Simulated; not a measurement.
# Gd2Cr2O8, PBE: a self-consistent calculation at fixed positions

Program: an electronic-structure code (development build), plane waves with its own PAW datasets. The cell is strained, with displaced atoms. It was generated, and needn't be a real material.

## Input

Lengths are in Å, energies in eV and positions fractional. Keys for the starting density, mixing and convergence are left out.

```yaml
crystal:
  lattice:
    - [-3.591114, 3.599072, 3.156761]
    - [3.592099, -3.595731, 3.154075]
    - [3.595463, 3.60008, -3.152951]
  atoms:
    - { symbol: Gd, position: [0.002795, 0.992239, 0.978614] }
    - { symbol: Gd, position: [0.756753, 0.241834, 0.499352] }
    - { symbol: Cr, position: [0.500606, 0.489233, 0.000266] }
    - { symbol: Cr, position: [0.237646, 0.740257, 0.490862] }
    - { symbol: O, position: [0.52251, 0.329834, 0.174073] }
    - { symbol: O, position: [0.066565, 0.406518, 0.304681] }
    - { symbol: O, position: [0.155325, 0.351188, 0.813419] }
    - { symbol: O, position: [0.0818, 0.740839, 0.688588] }
    - { symbol: O, position: [0.243414, 0.906644, 0.309476] }
    - { symbol: O, position: [0.655063, 0.472542, 0.816661] }
    - { symbol: O, position: [0.607211, 0.919892, 0.693823] }
    - { symbol: O, position: [0.688485, 0.87245, 0.181077] }
kpoints:
  mp_grid: { grid: [4, 4, 4], shift: [0.5, 0.5, 0.0] }
magnetization:
  spin_polarized: false
scf:
  occupations: { method: fermi_dirac }
  lower_state_search: "off"
hamiltonian:
  pseudopotentials: { kind: paw }
  xc: pbe
basis:
  ecutwfc: 420
```

## Result

- Free energy: -29955.4417 eV per cell, -2496.2868 eV per atom (its zero depends on the PAW datasets)
- Energy extrapolated to zero smearing: -29954.5995 eV per cell
- Valence electrons: 112
- k-points at the start of the run: 32
- Spin: not polarised

Electrons near each atom are the smooth valence density's integral over a sphere (radii in Å: Gd 1.40, Cr 1.40, O 0.95). The spheres may overlap, only waves up to 11 Å⁻¹ are summed, and the values aren't ionic charges.

| Atom | Electrons |
|---|---|
| Gd 1 | 15.86 |
| Gd 2 | 15.91 |
| Cr 3 | 16.35 |
| Cr 4 | 16.33 |
| O 5 | 5.78 |
| O 6 | 5.77 |
| O 7 | 5.71 |
| O 8 | 5.74 |
| O 9 | 5.72 |
| O 10 | 5.75 |
| O 11 | 5.66 |
| O 12 | 5.64 |

Long-wave Fourier components of the smooth valence density, as the integral over the cell of the density times exp(-iG·r), in electrons:

| h k l | d, Å | Re | Im |
|---|---|---|---|
| 0 0 1 | 5.090 | 1.28 | 1.38 |
| 1 -1 0 | 5.083 | -2.65 | -0.09 |
| 1 0 0 | 4.748 | 2.20 | 1.26 |
| 0 1 -1 | 4.743 | 0.48 | -0.35 |
| 0 1 0 | 4.743 | -0.33 | -0.66 |
| 1 0 -1 | 4.742 | -1.46 | -1.66 |
| 1 -1 1 | 3.600 | 50.2 | 0.26 |
| 1 -1 -1 | 3.594 | 51.2 | -5.43 |
| 1 1 -1 | 3.155 | 1.38 | 0.12 |
| 1 0 1 | 2.869 | -6.84 | 5.74 |
| 0 1 -2 | 2.867 | -3.39 | 2.14 |
| 2 -1 0 | 2.867 | -9.32 | 7.95 |
| 0 1 1 | 2.867 | -4.81 | -5.85 |
| 1 0 -2 | 2.865 | -6.69 | -7.37 |

This state isn't known to be the ground state. Spin polarisation was switched off, and a magnetic state may lie much lower.
